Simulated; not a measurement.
# B2Au3Cd, a composed functional: a self-consistent calculation at fixed positions

Program: an electronic-structure code (development build), plane waves with its own PAW datasets. The cell is a known structure type with other elements put in, at an estimated volume, with no exact symmetry. It was generated, and needn't be a real material.

## Input

Lengths are in Å, energies in eV and positions fractional. Keys for the starting density, mixing and convergence are left out.

```yaml
crystal:
  lattice:
    - [5.97498542, -0.04023837, 0.07938939]
    - [-3.02233996, 5.12339013, 0.04831175]
    - [0.04459183, 0.05707992, 3.29852961]
  atoms:
    - { symbol: B, position: [0.384996, 0.677888, 0.963303] }
    - { symbol: B, position: [0.726838, 0.320343, 0.922406] }
    - { symbol: Au, position: [0.48459, 0.019847, 0.493936] }
    - { symbol: Au, position: [0.492907, 0.500255, 0.522629] }
    - { symbol: Au, position: [0.020746, 0.552643, 0.538263] }
    - { symbol: Cd, position: [0.027074, 0.97019, 0.001324] }
kpoints:
  mp_grid: { grid: [4, 4, 6], shift: [0.0, 0.5, 0.5] }
magnetization:
  spin_polarized: false
scf:
  occupations: { method: cold, width: 0.0158 }
  lower_state_search: "off"
hamiltonian:
  pseudopotentials: { kind: paw }
  xc: { exchange: r2scan, correlation: pbe }
basis:
  ecutwfc: 500
```

## Result

- Free energy: -48061.6278 eV per cell, -8010.2713 eV per atom (its zero depends on the PAW datasets)
- Energy extrapolated to zero smearing: -48061.6277 eV per cell
- Valence electrons: 83
- k-points at the start of the run: 48
- Spin: not polarised

Electrons near each atom are the smooth valence density's integral over a sphere (radii in Å: B 1.15, Au 1.40, Cd 1.40). The spheres may overlap, only waves up to 11 Å⁻¹ are summed, and the values aren't ionic charges.

| Atom | Electrons |
|---|---|
| B 1 | 2.64 |
| B 2 | 2.75 |
| Au 3 | 17.99 |
| Au 4 | 17.95 |
| Au 5 | 18.07 |
| Cd 6 | 18.55 |

Long-wave Fourier components of the smooth valence density, as its integral over the cell times exp(-iG·r), in electrons:

| h k l | d, Å | Re | Im |
|---|---|---|---|
| 1 -1 0 | 5.187 | -1.63 | -11.0 |
| 1 0 0 | 5.123 | -1.07 | -6.47 |
| 0 1 0 | 5.101 | -0.26 | 6.37 |
| 0 0 1 | 3.296 | -20.4 | 5.36 |
| 2 -1 0 | 2.986 | 1.27 | -6.76 |
| 1 -2 0 | 2.973 | 1.18 | -6.56 |
| 1 1 0 | 2.937 | 5.21 | 5.29 |
| 1 0 1 | 2.825 | 22.9 | 2.08 |
| 0 1 1 | 2.813 | 21.1 | -4.62 |
| 1 -1 1 | 2.789 | 21.4 | -1.25 |
| 1 -1 -1 | 2.775 | 20.5 | 1.28 |
| 0 1 -1 | 2.725 | 21.8 | 5.21 |
| 1 0 -1 | 2.722 | 22.3 | -0.11 |
| 2 -2 0 | 2.593 | 37.2 | 1.79 |

This state isn't known to be the ground state.
